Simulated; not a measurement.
# Mg2Mn4S8, a composed functional: a self-consistent calculation at fixed positions

Program: an electronic-structure code (development build), plane waves with its own PAW datasets. The cell is a known structure type with other elements put in, then strained and with its atoms displaced. It was generated, and needn't be a real material.

## Input

Lengths are in Å, energies in eV and positions fractional. Keys for the starting density, mixing and convergence are left out.

```yaml
crystal:
  lattice:
    - [-0.05183, 6.925475, -0.015371]
    - [6.741376, -0.05183, 0.001917]
    - [3.343219, 3.449281, -5.643311]
  atoms:
    - { symbol: Mg, position: [0.012542, 0.002754, 0.994255] }
    - { symbol: Mg, position: [0.756869, 0.247307, 0.475348] }
    - { symbol: Mn, position: [0.852949, 0.635991, 0.759647] }
    - { symbol: Mn, position: [0.371187, 0.626888, 0.2201] }
    - { symbol: Mn, position: [0.334112, 0.599221, 0.793465] }
    - { symbol: Mn, position: [0.371024, 0.133522, 0.208632] }
    - { symbol: S, position: [0.599443, 0.349625, 0.249592] }
    - { symbol: S, position: [0.140067, 0.366845, 0.733338] }
    - { symbol: S, position: [0.077309, 0.380276, 0.279419] }
    - { symbol: S, position: [0.13786, 0.862575, 0.761512] }
    - { symbol: S, position: [0.108794, 0.856476, 0.281099] }
    - { symbol: S, position: [0.613755, 0.385033, 0.747652] }
    - { symbol: S, position: [0.637843, 0.860714, 0.247366] }
    - { symbol: S, position: [0.601579, 0.86763, 0.772309] }
kpoints:
  mp_grid: { grid: [3, 3, 3], shift: [0.5, 0.0, 0.0] }
magnetization:
  spin_polarized: false
scf:
  occupations: { method: fermi_dirac, width: 0.0199 }
  lower_state_search: "off"
hamiltonian:
  pseudopotentials: { kind: paw }
  xc: { exchange: r2scan, correlation: pbe }
basis:
  ecutwfc: 500
```

## Result

- Free energy: -26714.3913 eV per cell, -1908.1708 eV per atom (its zero depends on the PAW datasets)
- Energy extrapolated to zero smearing: -26714.3774 eV per cell
- Valence electrons: 128
- k-points at the start of the run: 14
- Spin: not polarised

Electrons near each atom are the smooth valence density's integral over a sphere (radii in Å: Mg 1.40, Mn 1.40, S 1.32). The spheres may overlap, only waves up to 11 Å⁻¹ are summed, and the values aren't ionic charges.

| Atom | Electrons |
|---|---|
| Mg 1 | 9.80 |
| Mg 2 | 9.98 |
| Mn 3 | 14.12 |
| Mn 4 | 14.22 |
| Mn 5 | 14.31 |
| Mn 6 | 14.19 |
| S 7 | 5.39 |
| S 8 | 5.39 |
| S 9 | 5.57 |
| S 10 | 5.46 |
| S 11 | 5.44 |
| S 12 | 5.36 |
| S 13 | 5.30 |
| S 14 | 5.42 |

Long-wave Fourier components of the smooth valence density, as its integral over the cell times exp(-iG·r), in electrons:

| h k l | d, Å | Re | Im |
|---|---|---|---|
| 1 0 1 | 5.912 | -13.4 | 3.11 |
| 1 0 0 | 5.889 | -8.23 | -12.3 |
| 0 1 0 | 5.787 | -11.7 | 9.25 |
| 0 1 1 | 5.784 | -12.2 | -6.95 |
| 0 0 1 | 5.636 | 9.10 | -0.79 |
| 1 -1 0 | 4.867 | 1.30 | 0.02 |
| 1 1 1 | 4.794 | -0.31 | -1.52 |
| 1 -1 1 | 3.690 | 15.6 | 3.71 |
| 1 -1 -1 | 3.678 | 14.9 | -2.32 |
| 1 1 2 | 3.657 | 14.8 | 3.88 |
| 1 1 0 | 3.647 | 14.1 | 3.73 |
| 2 0 1 | 3.462 | 14.9 | -1.48 |
| 0 2 1 | 3.370 | 14.6 | -3.20 |
| 1 0 2 | 3.309 | 15.4 | 26.3 |

This state isn't known to be the ground state.
